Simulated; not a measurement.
# Ce2Sn2Au2, PBE: a self-consistent calculation at fixed positions

Program: an electronic-structure code (development build), plane waves with its own PAW datasets. The cell is strained, with displaced atoms. It was generated, and needn't be a real material.

## Input

Lengths are in Å, energies in eV and positions fractional. Keys for the starting density, mixing and convergence are left out.

```yaml
crystal:
  lattice:
    - [2.258396, 4.115032, 0.161522]
    - [-2.436572, 4.217902, 0.06107]
    - [0.163971, 0.209776, 7.648417]
  atoms:
    - { symbol: Ce, position: [0.012247, 0.002059, 0.026206] }
    - { symbol: Ce, position: [0.022533, 0.987059, 0.524846] }
    - { symbol: Sn, position: [0.633048, 0.668746, 0.791718] }
    - { symbol: Sn, position: [0.339043, 0.3466, 0.299483] }
    - { symbol: Au, position: [0.665081, 0.672976, 0.239464] }
    - { symbol: Au, position: [0.337958, 0.331801, 0.701142] }
kpoints:
  mp_grid: { grid: [5, 4, 3], shift: [0.0, 0.5, 0.0] }
magnetization:
  spin_polarized: false
scf:
  occupations: { method: fermi_dirac }
  lower_state_search: "off"
hamiltonian:
  pseudopotentials: { kind: paw }
  xc: pbe
basis:
  ecutwfc: 420
```

## Result

- Free energy: -51502.3645 eV per cell, -8583.7274 eV per atom (its zero depends on the PAW datasets)
- Energy extrapolated to zero smearing: -51502.0988 eV per cell
- Valence electrons: 90
- k-points at the start of the run: 30
- Spin: not polarised

Electrons near each atom are the smooth valence density's integral over a sphere (radii in Å: Ce 1.40, Sn 1.40, Au 1.40). The spheres may overlap, only waves up to 11 Å⁻¹ are summed, and the values aren't ionic charges.

| Atom | Electrons |
|---|---|
| Ce 1 | 9.32 |
| Ce 2 | 9.35 |
| Sn 3 | 12.38 |
| Sn 4 | 12.40 |
| Au 5 | 17.91 |
| Au 6 | 17.92 |

Long-wave Fourier components of the smooth valence density, as the integral over the cell of the density times exp(-iG·r), in electrons:

| h k l | d, Å | Re | Im |
|---|---|---|---|
| 0 0 1 | 7.634 | -4.75 | -0.67 |
| 0 1 0 | 4.165 | -10.9 | 1.25 |
| 1 1 0 | 4.159 | -8.14 | -1.02 |
| 1 0 0 | 4.008 | -13.6 | -2.41 |
| 0 0 2 | 3.817 | -29.5 | -3.34 |
| 1 1 1 | 3.740 | -4.09 | -8.28 |
| 0 1 -1 | 3.675 | -5.73 | 7.85 |
| 1 0 1 | 3.647 | 9.88 | 7.63 |
| 0 1 1 | 3.638 | 9.80 | 8.92 |
| 1 1 -1 | 3.570 | 7.63 | -10.9 |
| 1 0 -1 | 3.457 | -6.52 | 9.87 |
| 1 1 2 | 2.893 | 26.9 | -0.45 |
| 1 0 2 | 2.858 | 22.6 | -5.82 |
| 0 1 -2 | 2.831 | 28.0 | 1.02 |

This state isn't known to be the ground state. Spin polarisation was switched off, and a magnetic state may lie much lower.
